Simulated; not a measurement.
# Fe2F4Cs2, r2SCAN: a self-consistent calculation at fixed positions

Program: an electronic-structure code (development build), plane waves with its own PAW datasets. The cell is a known structure type with other elements put in, at an estimated volume. It was generated, and needn't be a real material.

## Input

Lengths are in Å, energies in eV and positions fractional. Keys for the starting density, mixing and convergence are left out.

```yaml
crystal:
  lattice:
    - [5.31369925, 0.0, 0.0]
    - [2.65684963, -6.20440569, 0.0]
    - [0.0, 0.0, -5.52746864]
  atoms:
    - { symbol: Fe, position: [0.0, 0.0, 0.75] }
    - { symbol: Fe, position: [0.0, 0.0, 0.25] }
    - { symbol: F, position: [0.103, 0.794, 0.0] }
    - { symbol: F, position: [0.897, 0.206, 0.5] }
    - { symbol: F, position: [0.897, 0.206, 0.0] }
    - { symbol: F, position: [0.103, 0.794, 0.5] }
    - { symbol: Cs, position: [0.319, 0.362, 0.75] }
    - { symbol: Cs, position: [0.681, 0.638, 0.25] }
kpoints:
  mp_grid: { grid: [4, 3, 3], shift: [0.0, 0.5, 0.0] }
magnetization:
  spin_polarized: false
scf:
  occupations: { method: fermi_dirac, width: 0.0242 }
  lower_state_search: "off"
hamiltonian:
  pseudopotentials: { kind: paw }
  xc: r2scan
basis:
  ecutwfc: 500
```

## Result

- Free energy: -23582.2594 eV per cell, -2947.7824 eV per atom (its zero depends on the PAW datasets)
- Energy extrapolated to zero smearing: -23582.2383 eV per cell
- Valence electrons: 78
- k-points at the start of the run: 14
- Spin: not polarised

Electrons near each atom are the smooth valence density's integral over a sphere (radii in Å: Fe 1.40, F 0.96, Cs 1.40). The spheres may overlap, only waves up to 11 Å⁻¹ are summed, and the values aren't ionic charges.

| Atom | Electrons |
|---|---|
| Fe 1 | 16.46 |
| Fe 2 | 16.46 |
| F 3 | 6.79 |
| F 4 | 6.79 |
| F 5 | 6.79 |
| F 6 | 6.79 |
| Cs 7 | 6.69 |
| Cs 8 | 6.69 |

Long-wave Fourier components of the smooth valence density, as its integral over the cell times exp(-iG·r), in electrons:

| h k l | d, Å | Re | Im |
|---|---|---|---|
| 0 1 0 | 6.204 | 28.1 | 0.00 |
| 1 0 0 | 4.885 | 43.4 | 0.00 |
| 1 1 0 | 4.885 | 43.4 | 0.00 |
| 0 1 1 | 4.127 | 7.37 | 0.00 |
| 0 1 -1 | 4.127 | -7.37 | 0.00 |
| 1 0 1 | 3.660 | 7.63 | 0.00 |
| 1 0 -1 | 3.660 | -7.63 | 0.00 |
| 1 1 1 | 3.660 | -7.63 | 0.00 |
| 1 1 -1 | 3.660 | 7.63 | 0.00 |
| 1 -1 0 | 3.264 | 22.1 | 0.00 |
| 1 2 0 | 3.264 | 22.1 | 0.00 |
| 0 2 0 | 3.102 | 3.44 | 0.00 |
| 1 -1 1 | 2.811 | -1.48 | 0.00 |
| 1 -1 -1 | 2.811 | 1.48 | 0.00 |

This state isn't known to be the ground state.
